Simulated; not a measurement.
# SeY, a composed functional: a self-consistent calculation at fixed positions

Program: an electronic-structure code (development build), plane waves with its own PAW datasets. The cell matches entry 1527462 of the Crystallography Open Database, at 0.996 times its volume per atom.

## Input

Lengths are in Å, energies in eV and positions fractional. Keys for the starting density, mixing and convergence are left out.

```yaml
crystal:
  lattice:
    - [0.0, 2.870734, 2.870734]
    - [2.870734, 0.0, 2.870734]
    - [2.870734, 2.870734, 0.0]
  atoms:
    - { symbol: Se, position: [0.5, 0.5, 0.5] }
    - { symbol: "Y", position: [0.0, 0.0, 0.0] }
kpoints:
  mp_grid: { grid: [5, 5, 5], shift: [0.0, 0.0, 0.0] }
magnetization:
  spin_polarized: false
scf:
  occupations: { method: fermi_dirac, width: 0.0191 }
  lower_state_search: "off"
hamiltonian:
  pseudopotentials: { kind: paw }
  xc: { exchange: r2scan, correlation: pbesol }
basis:
  ecutwfc: 500
```

## Result

- Free energy: -9354.8512 eV per cell, -4677.4256 eV per atom (its zero depends on the PAW datasets)
- Energy extrapolated to zero smearing: -9354.8483 eV per cell
- Valence electrons: 27
- k-points at the start of the run: 10
- Spin: not polarised

Electrons near each atom are the smooth valence density's integral over a sphere (radii in Å: Se 1.40, Y 1.40). The spheres may overlap, only waves up to 11 Å⁻¹ are summed, and the values aren't ionic charges.

| Atom | Electrons |
|---|---|
| Se 1 | 15.32 |
| Y 2 | 8.85 |

Long-wave Fourier components of the smooth valence density, as its integral over the cell times exp(-iG·r), in electrons:

| h k l | d, Å | Re | Im |
|---|---|---|---|
| 1 1 1 | 3.315 | -5.82 | 0.00 |
| 0 0 1 | 3.315 | -5.82 | 0.00 |
| 0 1 0 | 3.315 | -5.82 | 0.00 |
| 1 0 0 | 3.315 | -5.82 | 0.00 |
| 0 1 1 | 2.871 | 15.6 | 0.00 |
| 1 0 1 | 2.871 | 15.6 | 0.00 |
| 1 1 0 | 2.871 | 15.6 | 0.00 |
| 0 1 -1 | 2.030 | 10.8 | 0.00 |
| 1 0 -1 | 2.030 | 10.8 | 0.00 |
| 1 1 2 | 2.030 | 10.8 | 0.00 |
| 1 2 1 | 2.030 | 10.8 | 0.00 |
| 1 -1 0 | 2.030 | 10.8 | 0.00 |
| 2 1 1 | 2.030 | 10.8 | 0.00 |
| 0 2 1 | 1.731 | -4.57 | 0.00 |

This state isn't known to be the ground state.
